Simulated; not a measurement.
# Hf4K8, a composed functional: a self-consistent calculation at fixed positions

Program: an electronic-structure code (development build), plane waves with its own PAW datasets. The cell is a crystal's, with a point defect. It was generated, and needn't be a real material.

## Input

Lengths are in Å, energies in eV and positions fractional. Keys for the starting density, mixing and convergence are left out.

```yaml
crystal:
  lattice:
    - [-7.116363, -0.009392, -0.115225]
    - [0.115225, -0.016122, 7.120763]
    - [3.625186, 7.191737, 3.601873]
  atoms:
    - { symbol: Hf, position: [0.000791, 0.995285, 0.003328] }
    - { symbol: Hf, position: [0.487058, 0.491508, 0.001146] }
    - { symbol: K, position: [0.751639, 0.748526, 0.504907] }
    - { symbol: Hf, position: [0.251078, 0.242627, 0.506584] }
    - { symbol: K, position: [0.874687, 0.131277, 0.247586] }
    - { symbol: K, position: [0.367575, 0.624862, 0.254523] }
    - { symbol: K, position: [0.619798, 0.87773, 0.754343] }
    - { symbol: K, position: [0.122975, 0.373717, 0.749152] }
    - { symbol: K, position: [0.627585, 0.364268, 0.749664] }
    - { symbol: K, position: [0.127077, 0.876449, 0.757911] }
    - { symbol: K, position: [0.860989, 0.629116, 0.245636] }
    - { symbol: Hf, position: [0.372463, 0.125286, 0.250635] }
kpoints:
  mp_grid: { grid: [3, 3, 3], shift: [0.5, 0.0, 0.0] }
magnetization:
  spin_polarized: false
scf:
  occupations: { method: fermi_dirac }
  lower_state_search: "off"
hamiltonian:
  pseudopotentials: { kind: paw }
  xc: { exchange: r2scan, correlation: pbe }
basis:
  ecutwfc: 500
```

## Result

- Free energy: -75237.1877 eV per cell, -6269.7656 eV per atom (its zero depends on the PAW datasets)
- Energy extrapolated to zero smearing: -75236.9007 eV per cell
- Valence electrons: 176
- k-points at the start of the run: 14
- Spin: not polarised

Electrons near each atom are the smooth valence density's integral over a sphere (radii in Å: Hf 1.40, K 1.40). The spheres may overlap, only waves up to 11 Å⁻¹ are summed, and the values aren't ionic charges.

| Atom | Electrons |
|---|---|
| Hf 1 | 24.01 |
| Hf 2 | 23.99 |
| K 3 | 7.93 |
| Hf 4 | 24.00 |
| K 5 | 8.00 |
| K 6 | 8.01 |
| K 7 | 8.01 |
| K 8 | 8.02 |
| K 9 | 7.99 |
| K 10 | 8.00 |
| K 11 | 7.98 |
| Hf 12 | 23.85 |

Long-wave Fourier components of the smooth valence density, as its integral over the cell times exp(-iG·r), in electrons:

| h k l | d, Å | Re | Im |
|---|---|---|---|
| 0 0 1 | 7.195 | 16.9 | -15.7 |
| 0 1 0 | 6.392 | 12.8 | -28.6 |
| 1 0 -1 | 6.384 | 11.2 | 3.54 |
| 1 0 0 | 6.370 | -11.4 | -29.6 |
| 0 1 1 | 6.369 | -10.6 | 4.99 |
| 1 -1 -1 | 5.115 | 30.7 | 1.85 |
| 1 1 0 | 4.952 | -0.03 | 1.92 |
| 1 -1 0 | 4.171 | 67.3 | -15.5 |
| 1 -1 -2 | 4.166 | 68.0 | 16.1 |
| 1 1 -1 | 4.089 | 67.3 | -8.49 |
| 1 1 1 | 4.070 | 66.1 | 16.5 |
| 0 1 -1 | 3.986 | 8.56 | 23.8 |
| 1 0 -2 | 3.982 | 10.5 | -4.81 |
| 1 0 1 | 3.972 | -8.80 | 22.4 |

This state isn't known to be the ground state.
